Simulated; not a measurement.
# Cr6Os2, PBEsol: a self-consistent calculation at fixed positions

Program: an electronic-structure code (development build), plane waves with its own PAW datasets. The cell is strained, with displaced atoms. It was generated, and needn't be a real material.

## Input

Lengths are in Å, energies in eV and positions fractional. Keys for the starting density, mixing and convergence are left out.

```yaml
crystal:
  lattice:
    - [4.7541, -0.003531, 0.001286]
    - [-0.003531, 4.756022, -0.000461]
    - [0.001286, -0.000461, 4.751096]
  atoms:
    - { symbol: Cr, position: [0.252488, 0.010818, 0.517694] }
    - { symbol: Cr, position: [0.498259, 0.742631, 0.002205] }
    - { symbol: Cr, position: [0.741836, 0.995222, 0.504487] }
    - { symbol: Cr, position: [0.498236, 0.249748, 0.012715] }
    - { symbol: Cr, position: [0.003804, 0.514202, 0.747849] }
    - { symbol: Cr, position: [0.005074, 0.496955, 0.255832] }
    - { symbol: Os, position: [0.002152, 0.995578, 0.989218] }
    - { symbol: Os, position: [0.497824, 0.499696, 0.499318] }
kpoints:
  mp_grid: { grid: [4, 4, 4], shift: [0.5, 0.5, 0.5] }
magnetization:
  spin_polarized: false
scf:
  occupations: { method: fermi_dirac }
  lower_state_search: "off"
hamiltonian:
  pseudopotentials: { kind: paw }
  xc: pbesol
basis:
  ecutwfc: 420
```

## Result

- Free energy: -42596.3055 eV per cell, -5324.5382 eV per atom (its zero depends on the PAW datasets)
- Energy extrapolated to zero smearing: -42596.1378 eV per cell
- Valence electrons: 116
- k-points at the start of the run: 32
- Spin: not polarised

Electrons near each atom are the smooth valence density's integral over a sphere (radii in Å: Cr 1.40, Os 1.40). The spheres may overlap, only waves up to 11 Å⁻¹ are summed, and the values aren't ionic charges.

| Atom | Electrons |
|---|---|
| Cr 1 | 13.75 |
| Cr 2 | 13.73 |
| Cr 3 | 13.71 |
| Cr 4 | 13.71 |
| Cr 5 | 13.75 |
| Cr 6 | 13.70 |
| Os 7 | 15.00 |
| Os 8 | 15.04 |

Long-wave Fourier components of the smooth valence density, as its integral over the cell times exp(-iG·r), in electrons:

| h k l | d, Å | Re | Im |
|---|---|---|---|
| 0 1 0 | 4.756 | -0.52 | 0.69 |
| 1 0 0 | 4.754 | -0.80 | -1.27 |
| 0 0 1 | 4.751 | -0.58 | 1.34 |
| 1 -1 0 | 3.365 | 0.81 | -0.44 |
| 0 1 -1 | 3.362 | 1.85 | -1.49 |
| 1 0 1 | 3.361 | 0.95 | 1.41 |
| 0 1 1 | 3.361 | -1.57 | 2.88 |
| 1 1 0 | 3.360 | -1.14 | 1.60 |
| 1 0 -1 | 3.360 | -0.56 | -1.91 |
| 1 -1 1 | 2.747 | 1.76 | 0.07 |
| 1 -1 -1 | 2.745 | -0.63 | -1.05 |
| 1 1 1 | 2.744 | 2.70 | 0.38 |
| 1 1 -1 | 2.743 | 1.87 | -0.57 |
| 0 2 0 | 2.378 | 29.0 | -2.02 |

This state isn't known to be the ground state.
